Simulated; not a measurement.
# Nb2O6Na2, a composed functional: a self-consistent calculation at fixed positions

Program: an electronic-structure code (development build), plane waves with its own PAW datasets. The cell is a known structure type with other elements put in, at an estimated volume. It was generated, and needn't be a real material.

## Input

Lengths are in Å, energies in eV and positions fractional. Keys for the starting density, mixing and convergence are left out.

```yaml
crystal:
  lattice:
    - [2.70427718, 4.68393729, 0.0]
    - [-2.70427718, 4.68393729, 0.0]
    - [0.0, -3.12262552, 4.85536916]
  atoms:
    - { symbol: Nb, position: [0.9677, 0.9677, 0.9031] }
    - { symbol: Nb, position: [0.4677, 0.4677, 0.4031] }
    - { symbol: O, position: [0.8566, 0.6087, 0.7129] }
    - { symbol: O, position: [0.2476, 0.8566, 0.7129] }
    - { symbol: O, position: [0.6087, 0.2476, 0.7129] }
    - { symbol: O, position: [0.7476, 0.1087, 0.2129] }
    - { symbol: O, position: [0.1087, 0.3566, 0.2129] }
    - { symbol: O, position: [0.3566, 0.7476, 0.2129] }
    - { symbol: Na, position: [0.688, 0.688, 0.064] }
    - { symbol: Na, position: [0.188, 0.188, 0.564] }
kpoints:
  mp_grid: { grid: [4, 4, 4], shift: [0.0, 0.0, 0.5] }
magnetization:
  spin_polarized: false
scf:
  occupations: { method: fermi_dirac }
  lower_state_search: "off"
hamiltonian:
  pseudopotentials: { kind: paw }
  xc:
    exchange: { pbe: { weight: 1.0, kappa: 0.901, mu: 0.1955 } }
    correlation: { pbe: { weight: 1.0, beta: 0.0852 } }
basis:
  ecutwfc: 420
```

## Result

- Free energy: -15428.6982 eV per cell, -1542.8698 eV per atom (its zero depends on the PAW datasets)
- Energy extrapolated to zero smearing: -15428.6982 eV per cell
- Valence electrons: 80
- k-points at the start of the run: 10
- Spin: not polarised

Electrons near each atom are the smooth valence density's integral over a sphere (radii in Å: Nb 1.40, O 0.95, Na 1.40). The spheres may overlap, only waves up to 11 Å⁻¹ are summed, and the values aren't ionic charges.

| Atom | Electrons |
|---|---|
| Nb 1 | 11.52 |
| Nb 2 | 11.52 |
| O 3 | 5.68 |
| O 4 | 5.68 |
| O 5 | 5.68 |
| O 6 | 5.68 |
| O 7 | 5.68 |
| O 8 | 5.68 |
| Na 9 | 8.73 |
| Na 10 | 8.73 |

Long-wave Fourier components of the smooth valence density, as its integral over the cell times exp(-iG·r), in electrons:

| h k l | d, Å | Re | Im |
|---|---|---|---|
| 1 0 -1 | 3.939 | 9.32 | 4.13 |
| 0 1 -1 | 3.939 | 9.32 | 4.13 |
| 1 1 0 | 3.939 | 9.32 | -4.13 |
| 0 1 1 | 2.875 | 5.45 | 20.3 |
| 1 0 1 | 2.875 | 5.45 | 20.3 |
| 1 1 -2 | 2.875 | 5.45 | -20.3 |
| 2 1 -1 | 2.704 | 12.7 | 0.00 |
| 1 2 -1 | 2.704 | 12.7 | 0.00 |
| 1 -1 0 | 2.704 | 12.7 | 0.00 |
| 0 0 2 | 2.428 | -8.50 | -9.28 |
| 2 1 0 | 2.362 | -17.3 | -4.04 |
| 2 1 -2 | 2.362 | 17.3 | -4.04 |
| 1 2 0 | 2.362 | 17.3 | 4.04 |
| 1 2 -2 | 2.362 | -17.3 | 4.04 |

This state isn't known to be the ground state.
